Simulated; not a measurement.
# NIn, r2SCAN: a self-consistent calculation at fixed positions

Program: an electronic-structure code (development build), plane waves with its own PAW datasets. The cell is a known structure type with other elements put in, at an estimated volume. It was generated, and needn't be a real material.

## Input

Lengths are in Å, energies in eV and positions fractional. Keys for the starting density, mixing and convergence are left out.

```yaml
crystal:
  lattice:
    - [0.0, 2.391821, 2.391821]
    - [2.391821, 0.0, 2.391821]
    - [2.391821, 2.391821, 0.0]
  atoms:
    - { symbol: "N", position: [0.0, 0.0, 0.0] }
    - { symbol: In, position: [0.5, 0.5, 0.5] }
kpoints:
  mp_grid: { grid: [6, 6, 6], shift: [0.0, 0.0, 0.0] }
magnetization:
  spin_polarized: false
scf:
  occupations: { method: fermi_dirac }
  lower_state_search: "off"
hamiltonian:
  pseudopotentials: { kind: paw }
  xc: r2scan
basis:
  ecutwfc: 500
```

## Result

- Free energy: -5996.3952 eV per cell, -2998.1976 eV per atom (its zero depends on the PAW datasets)
- Energy extrapolated to zero smearing: -5996.3926 eV per cell
- Valence electrons: 18
- k-points at the start of the run: 16
- Spin: not polarised

Electrons near each atom are the smooth valence density's integral over a sphere (radii in Å: N 1.02, In 1.40). The spheres may overlap, only waves up to 11 Å⁻¹ are summed, and the values aren't ionic charges.

| Atom | Electrons |
|---|---|
| N 1 | 4.77 |
| In 2 | 11.37 |

Long-wave Fourier components of the smooth valence density, as its integral over the cell times exp(-iG·r), in electrons:

| h k l | d, Å | Re | Im |
|---|---|---|---|
| 0 0 1 | 2.762 | -3.76 | 0.00 |
| 0 1 0 | 2.762 | -3.76 | 0.00 |
| 1 0 0 | 2.762 | -3.76 | 0.00 |
| 1 1 1 | 2.762 | -3.76 | 0.00 |
| 0 1 1 | 2.392 | 8.77 | 0.00 |
| 1 0 1 | 2.392 | 8.77 | 0.00 |
| 1 1 0 | 2.392 | 8.77 | 0.00 |
| 0 1 -1 | 1.691 | 5.06 | 0.00 |
| 1 0 -1 | 1.691 | 5.06 | 0.00 |
| 1 1 2 | 1.691 | 5.06 | 0.00 |
| 1 2 1 | 1.691 | 5.06 | 0.00 |
| 1 -1 0 | 1.691 | 5.06 | 0.00 |
| 2 1 1 | 1.691 | 5.06 | 0.00 |
| 0 1 2 | 1.442 | -1.84 | 0.00 |

This state isn't known to be the ground state.
